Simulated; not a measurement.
# CsCrP2S7B, PBE: a self-consistent calculation at fixed positions

Program: an electronic-structure code (development build), plane waves with its own PAW datasets. The cell is a crystal's, with a point defect. It was generated, and needn't be a real material.

## Input

Lengths are in Å, energies in eV and positions fractional. Keys for the starting density, mixing and convergence are left out.

```yaml
crystal:
  lattice:
    - [4.352687, 4.836427, -0.000593]
    - [4.351244, -4.835129, 0.003176]
    - [0.899642, 0.002776, -6.783404]
  atoms:
    - { symbol: Cs, position: [0.89097, 0.097879, 0.00453] }
    - { symbol: Cr, position: [0.478359, 0.491309, 0.508776] }
    - { symbol: P, position: [0.948744, 0.661157, 0.575884] }
    - { symbol: P, position: [0.329026, 0.055705, 0.421425] }
    - { symbol: S, position: [0.673458, 0.658648, 0.767847] }
    - { symbol: S, position: [0.372423, 0.337213, 0.221525] }
    - { symbol: S, position: [0.857852, 0.526131, 0.349889] }
    - { symbol: S, position: [0.484331, 0.160445, 0.668014] }
    - { symbol: S, position: [0.171637, 0.538069, 0.712444] }
    - { symbol: S, position: [0.449075, 0.843817, 0.27659] }
    - { symbol: S, position: [0.023063, 0.985125, 0.48805] }
    - { symbol: B, position: [0.263765, 0.703354, 0.977507] }
kpoints:
  mp_grid: { grid: [3, 3, 3], shift: [0.5, 0.0, 0.5] }
magnetization:
  spin_polarized: false
scf:
  occupations: { method: fermi_dirac }
  lower_state_search: "off"
hamiltonian:
  pseudopotentials: { kind: paw }
  xc: pbe
basis:
  ecutwfc: 420
```

## Result

- Free energy: -17029.5185 eV per cell, -1419.1265 eV per atom (its zero depends on the PAW datasets)
- Energy extrapolated to zero smearing: -17029.3393 eV per cell
- Valence electrons: 78
- k-points at the start of the run: 14
- Spin: not polarised

Electrons near each atom are the smooth valence density's integral over a sphere (radii in Å: Cs 1.40, Cr 1.40, P 1.39, S 1.32, B 1.15). The spheres may overlap, only waves up to 11 Å⁻¹ are summed, and the values aren't ionic charges.

| Atom | Electrons |
|---|---|
| Cs 1 | 6.69 |
| Cr 2 | 13.29 |
| P 3 | 5.64 |
| P 4 | 5.54 |
| S 5 | 5.34 |
| S 6 | 5.32 |
| S 7 | 5.50 |
| S 8 | 5.34 |
| S 9 | 5.56 |
| S 10 | 5.51 |
| S 11 | 5.62 |
| B 12 | 2.01 |

Long-wave Fourier components of the smooth valence density, as its integral over the cell times exp(-iG·r), in electrons:

| h k l | d, Å | Re | Im |
|---|---|---|---|
| 0 0 1 | 6.784 | -21.5 | 0.65 |
| 1 0 0 | 6.439 | -10.8 | -4.40 |
| 0 1 0 | 6.438 | -10.8 | 1.97 |
| 1 0 1 | 4.918 | 7.25 | 6.63 |
| 0 1 1 | 4.915 | 8.61 | -6.73 |
| 1 -1 0 | 4.836 | 12.4 | -3.39 |
| 0 1 -1 | 4.458 | 14.0 | 2.29 |
| 1 0 -1 | 4.456 | 12.5 | 2.31 |
| 1 1 0 | 4.314 | 6.83 | 3.47 |
| 1 -1 1 | 3.939 | -10.5 | 12.4 |
| 1 -1 -1 | 3.936 | -9.04 | 11.0 |
| 1 1 1 | 3.878 | -8.23 | -1.27 |
| 1 1 -1 | 3.442 | 2.79 | -1.06 |
| 0 0 2 | 3.392 | 6.10 | -0.93 |

This state isn't known to be the ground state.
